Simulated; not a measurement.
# Sr5Cl10Sn4Bi4, PBEsol: a self-consistent calculation at fixed positions

Program: an electronic-structure code (development build), plane waves with its own PAW datasets. The cell is a stack of two films. It was generated, and needn't be a real material.

## Input

Lengths are in Å, energies in eV and positions fractional. Keys for the starting density, mixing and convergence are left out.

```yaml
crystal:
  lattice:
    - [4.7505, 0.022272, 0.044841]
    - [2.355962, -4.039051, 0.011819]
    - [0.341075, 0.093113, 35.219962]
  atoms:
    - { symbol: Sr, position: [0.207732, 0.881319, 0.112119] }
    - { symbol: Sr, position: [0.500992, 0.251831, 0.230574] }
    - { symbol: Sr, position: [0.867625, 0.559142, 0.361243] }
    - { symbol: Sr, position: [0.161739, 0.89844, 0.479163] }
    - { symbol: Sr, position: [0.456145, 0.263223, 0.608367] }
    - { symbol: Cl, position: [0.173903, 0.925265, 0.01378] }
    - { symbol: Cl, position: [0.503677, 0.228676, 0.137473] }
    - { symbol: Cl, position: [0.834139, 0.578963, 0.262978] }
    - { symbol: Cl, position: [0.153734, 0.896564, 0.3889] }
    - { symbol: Cl, position: [0.506987, 0.256911, 0.515436] }
    - { symbol: Cl, position: [0.832934, 0.566489, 0.07574] }
    - { symbol: Cl, position: [0.152271, 0.863341, 0.201372] }
    - { symbol: Cl, position: [0.49748, 0.216789, 0.323213] }
    - { symbol: Cl, position: [0.858942, 0.575774, 0.446953] }
    - { symbol: Cl, position: [0.167293, 0.908262, 0.572351] }
    - { symbol: Sn, position: [0.667948, 0.784095, 0.654935] }
    - { symbol: Sn, position: [0.983518, 0.089194, 0.746366] }
    - { symbol: Sn, position: [0.306363, 0.452777, 0.839183] }
    - { symbol: Sn, position: [0.601623, 0.753556, 0.933941] }
    - { symbol: Bi, position: [0.30363, 0.45669, 0.69834] }
    - { symbol: Bi, position: [0.648325, 0.768442, 0.788937] }
    - { symbol: Bi, position: [0.922448, 0.147834, 0.880838] }
    - { symbol: Bi, position: [0.285386, 0.452792, 0.972411] }
kpoints:
  mp_grid: { grid: [5, 5, 1], shift: [0.0, 0.5, 0.5] }
magnetization:
  spin_polarized: false
scf:
  occupations: { method: fermi_dirac }
  lower_state_search: "off"
hamiltonian:
  pseudopotentials: { kind: paw }
  xc: pbesol
basis:
  ecutwfc: 420
```

## Result

- Free energy: -100867.8960 eV per cell, -4385.5607 eV per atom (its zero depends on the PAW datasets)
- Energy extrapolated to zero smearing: -100867.8095 eV per cell
- Valence electrons: 236
- k-points at the start of the run: 13
- Spin: not polarised

Electrons near each atom are the smooth valence density's integral over a sphere (radii in Å: Sr 1.40, Cl 1.28, Sn 1.40, Bi 1.40). The spheres may overlap, only waves up to 11 Å⁻¹ are summed, and the values aren't ionic charges.

| Atom | Electrons |
|---|---|
| Sr 1 | 8.01 |
| Sr 2 | 8.01 |
| Sr 3 | 8.01 |
| Sr 4 | 7.98 |
| Sr 5 | 8.18 |
| Cl 6 | 6.19 |
| Cl 7 | 6.27 |
| Cl 8 | 6.24 |
| Cl 9 | 6.27 |
| Cl 10 | 6.23 |
| Cl 11 | 6.21 |
| Cl 12 | 6.27 |
| Cl 13 | 6.22 |
| Cl 14 | 6.26 |
| Cl 15 | 6.21 |
| Sn 16 | 12.36 |
| Sn 17 | 12.16 |
| Sn 18 | 12.14 |
| Sn 19 | 12.20 |
| Bi 20 | 12.86 |
| Bi 21 | 12.83 |
| Bi 22 | 12.83 |
| Bi 23 | 12.81 |

Long-wave Fourier components of the smooth valence density, as its integral over the cell times exp(-iG·r), in electrons:

| h k l | d, Å | Re | Im |
|---|---|---|---|
| 0 0 1 | 35.215 | 12.3 | 33.3 |
| 0 0 2 | 17.607 | -12.7 | 10.7 |
| 0 0 3 | 11.738 | 2.77 | 1.14 |
| 0 0 4 | 8.804 | -2.50 | 15.6 |
| 0 0 5 | 7.043 | -4.28 | 2.89 |
| 0 0 6 | 5.869 | 1.33 | 8.67 |
| 0 0 7 | 5.031 | -12.9 | 15.4 |
| 0 0 8 | 4.402 | 17.2 | 24.4 |
| 1 0 0 | 4.114 | -8.91 | -12.5 |
| 1 0 1 | 4.095 | -2.31 | -12.0 |
| 1 1 0 | 4.081 | 2.29 | 9.64 |
| 1 0 -1 | 4.077 | -1.18 | 1.26 |
| 1 1 1 | 4.060 | 3.22 | -5.19 |
| 0 1 0 | 4.050 | -4.07 | 9.26 |

This state isn't known to be the ground state.
